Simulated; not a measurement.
# Cu4CdYb, PBE: a self-consistent calculation at fixed positions

Program: an electronic-structure code (development build), plane waves with its own PAW datasets. The cell is strained, with displaced atoms. It was generated, and needn't be a real material.

## Input

Lengths are in Å, energies in eV and positions fractional. Keys for the starting density, mixing and convergence are left out.

```yaml
crystal:
  lattice:
    - [-0.043098, 3.654453, 3.534516]
    - [3.550894, 0.037787, 3.453631]
    - [3.55574, 3.578413, 0.032941]
  atoms:
    - { symbol: Cu, position: [0.368268, 0.40937, 0.336744] }
    - { symbol: Cu, position: [0.868017, 0.368992, 0.353944] }
    - { symbol: Cu, position: [0.382506, 0.382141, 0.919472] }
    - { symbol: Cu, position: [0.340275, 0.875211, 0.368218] }
    - { symbol: Cd, position: [0.935725, 0.002018, 0.0294] }
    - { symbol: Yb, position: [0.732012, 0.763337, 0.76867] }
kpoints:
  mp_grid: { grid: [4, 5, 5], shift: [0.5, 0.0, 0.5] }
magnetization:
  spin_polarized: false
scf:
  occupations: { method: fermi_dirac }
  lower_state_search: "off"
hamiltonian:
  pseudopotentials: { kind: paw }
  xc: pbe
basis:
  ecutwfc: 420
```

## Result

- Free energy: -48550.3877 eV per cell, -8091.7313 eV per atom (its zero depends on the PAW datasets)
- Energy extrapolated to zero smearing: -48550.3094 eV per cell
- Valence electrons: 120
- k-points at the start of the run: 50
- Spin: not polarised

Electrons near each atom are the smooth valence density's integral over a sphere (radii in Å: Cu 1.40, Cd 1.40, Yb 1.40). The spheres may overlap, only waves up to 11 Å⁻¹ are summed, and the values aren't ionic charges.

| Atom | Electrons |
|---|---|
| Cu 1 | 18.92 |
| Cu 2 | 18.78 |
| Cu 3 | 18.91 |
| Cu 4 | 18.79 |
| Cd 5 | 18.90 |
| Yb 6 | 22.20 |

Long-wave Fourier components of the smooth valence density, as its integral over the cell times exp(-iG·r), in electrons:

| h k l | d, Å | Re | Im |
|---|---|---|---|
| 1 0 0 | 4.175 | -8.40 | 0.60 |
| 1 1 1 | 4.108 | -8.26 | 5.42 |
| 0 0 1 | 4.058 | 2.73 | -15.0 |
| 0 1 0 | 4.049 | -7.84 | -1.40 |
| 1 0 1 | 3.596 | -14.2 | 3.27 |
| 0 1 1 | 3.575 | -10.4 | 1.28 |
| 1 1 0 | 3.476 | 4.58 | 5.20 |
| 1 -1 0 | 2.548 | 25.2 | 8.07 |
| 2 1 1 | 2.540 | 22.3 | 3.00 |
| 1 1 2 | 2.522 | 28.0 | 9.80 |
| 1 0 -1 | 2.509 | 23.8 | 7.61 |
| 1 2 1 | 2.475 | 24.6 | -3.68 |
| 0 1 -1 | 2.460 | 24.6 | -7.06 |
| 2 0 1 | 2.189 | 37.5 | -11.4 |

This state isn't known to be the ground state.
